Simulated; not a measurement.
# CaAg4In8, a composed functional: a self-consistent calculation at fixed positions

Program: an electronic-structure code (development build), plane waves with its own PAW datasets. The cell is a known structure type with other elements put in, then strained and with its atoms displaced. It was generated, and needn't be a real material.

## Input

Lengths are in Å, energies in eV and positions fractional. Keys for the starting density, mixing and convergence are left out.

```yaml
crystal:
  lattice:
    - [0.184219, 0.036324, 5.603296]
    - [4.862036, -4.825029, 2.927617]
    - [4.915671, 5.062884, -2.613801]
  atoms:
    - { symbol: Ca, position: [0.98786, 0.027148, 0.016799] }
    - { symbol: Ag, position: [0.495136, 0.00732, 0.497345] }
    - { symbol: Ag, position: [0.505464, 0.503422, 0.956554] }
    - { symbol: Ag, position: [0.966285, 0.010145, 0.450286] }
    - { symbol: Ag, position: [0.954458, 0.543148, 0.986631] }
    - { symbol: In, position: [0.001795, 0.338965, 0.35729] }
    - { symbol: In, position: [0.338071, 0.661542, 0.361881] }
    - { symbol: In, position: [0.029447, 0.64945, 0.638031] }
    - { symbol: In, position: [0.630537, 0.352123, 0.649786] }
    - { symbol: In, position: [0.493438, 0.784647, 0.795531] }
    - { symbol: In, position: [0.26204, 0.243894, 0.788809] }
    - { symbol: In, position: [0.467493, 0.244985, 0.216726] }
    - { symbol: In, position: [0.701525, 0.765169, 0.189005] }
kpoints:
  mp_grid: { grid: [4, 3, 3], shift: [0.5, 0.0, 0.5] }
magnetization:
  spin_polarized: false
scf:
  occupations: { method: fermi_dirac }
  lower_state_search: "off"
hamiltonian:
  pseudopotentials: { kind: paw }
  xc: { exchange: r2scan, correlation: pbe }
basis:
  ecutwfc: 500
```

## Result

- Free energy: -77127.4709 eV per cell, -5932.8824 eV per atom (its zero depends on the PAW datasets)
- Energy extrapolated to zero smearing: -77127.4103 eV per cell
- Valence electrons: 190
- k-points at the start of the run: 18
- Spin: not polarised

Electrons near each atom are the smooth valence density's integral over a sphere (radii in Å: Ca 1.40, Ag 1.40, In 1.40). The spheres may overlap, only waves up to 11 Å⁻¹ are summed, and the values aren't ionic charges.

| Atom | Electrons |
|---|---|
| Ca 1 | 8.37 |
| Ag 2 | 18.17 |
| Ag 3 | 18.38 |
| Ag 4 | 18.21 |
| Ag 5 | 18.40 |
| In 6 | 11.54 |
| In 7 | 11.50 |
| In 8 | 11.50 |
| In 9 | 11.56 |
| In 10 | 11.66 |
| In 11 | 11.56 |
| In 12 | 11.54 |
| In 13 | 11.67 |

Long-wave Fourier components of the smooth valence density, as its integral over the cell times exp(-iG·r), in electrons:

| h k l | d, Å | Re | Im |
|---|---|---|---|
| 0 0 1 | 7.125 | -7.49 | 0.17 |
| 0 1 0 | 6.793 | -12.3 | 1.44 |
| 1 1 0 | 4.994 | -6.78 | 0.63 |
| 0 1 -1 | 4.957 | -38.4 | 18.0 |
| 1 0 0 | 4.894 | -9.68 | 2.37 |
| 0 1 1 | 4.877 | -40.2 | -5.17 |
| 1 1 -1 | 4.851 | -9.04 | -5.97 |
| 1 0 -1 | 4.723 | -9.62 | 14.1 |
| 1 1 1 | 3.602 | -2.02 | -7.16 |
| 1 0 1 | 3.579 | 2.86 | -1.99 |
| 0 0 2 | 3.563 | 21.1 | 16.5 |
| 1 2 0 | 3.497 | 6.09 | -2.96 |
| 1 2 -1 | 3.461 | 8.64 | 1.05 |
| 1 1 -2 | 3.444 | -5.47 | -11.4 |

This state isn't known to be the ground state.
